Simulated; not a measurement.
# Bi, r2SCAN: a self-consistent calculation at fixed positions

Program: an electronic-structure code (development build), plane waves with its own PAW datasets. The cell is a known structure type with other elements put in, then strained and with its atoms displaced. It was generated, and needn't be a real material.

## Input

Lengths are in Å, energies in eV and positions fractional. Keys for the starting density, mixing and convergence are left out.

```yaml
crystal:
  lattice:
    - [1.845899, 1.065038, 2.391729]
    - [-1.839553, 1.068955, 2.385064]
    - [0.006565, -2.143335, 2.392578]
  atoms:
    - { symbol: Bi, position: [0.887482, 0.120228, 0.041062] }
kpoints:
  mp_grid: { grid: [6, 6, 6], shift: [0.0, 0.0, 0.0] }
magnetization:
  spin_polarized: false
scf:
  occupations: { method: fermi_dirac }
  lower_state_search: "off"
hamiltonian:
  pseudopotentials: { kind: paw }
  xc: r2scan
basis:
  ecutwfc: 500
```

## Result

- Free energy: -12410.6877 eV per cell, -12410.6877 eV per atom (its zero depends on the PAW datasets)
- Energy extrapolated to zero smearing: -12410.6805 eV per cell
- Valence electrons: 15
- k-points at the start of the run: 112
- Spin: not polarised

Electrons near each atom are the smooth valence density's integral over a sphere (radii in Å: Bi 1.40). The spheres may overlap, only waves up to 11 Å⁻¹ are summed, and the values aren't ionic charges.

| Atom | Electrons |
|---|---|
| Bi 1 | 12.86 |

Long-wave Fourier components of the smooth valence density, as its integral over the cell times exp(-iG·r), in electrons:

| h k l | d, Å | Re | Im |
|---|---|---|---|
| 0 0 1 | 2.933 | 7.43 | -1.96 |
| 1 0 0 | 2.919 | 5.81 | 4.97 |
| 0 1 0 | 2.917 | 5.56 | -5.24 |
| 1 0 1 | 2.392 | 5.31 | 2.56 |
| 1 1 1 | 2.390 | 5.62 | -1.78 |
| 1 1 0 | 2.388 | 5.88 | -0.28 |
| 0 1 1 | 2.382 | 3.10 | -4.97 |
| 0 1 -1 | 1.853 | 3.29 | -1.78 |
| 1 0 -1 | 1.849 | 2.12 | 3.06 |
| 1 -1 0 | 1.843 | 0.40 | 3.68 |
| 1 1 2 | 1.567 | 2.12 | -1.34 |
| 1 1 -1 | 1.565 | 2.42 | 0.51 |
| 2 1 1 | 1.564 | 2.30 | 0.97 |
| 1 -1 1 | 1.563 | 0.88 | 2.30 |

This state isn't known to be the ground state.
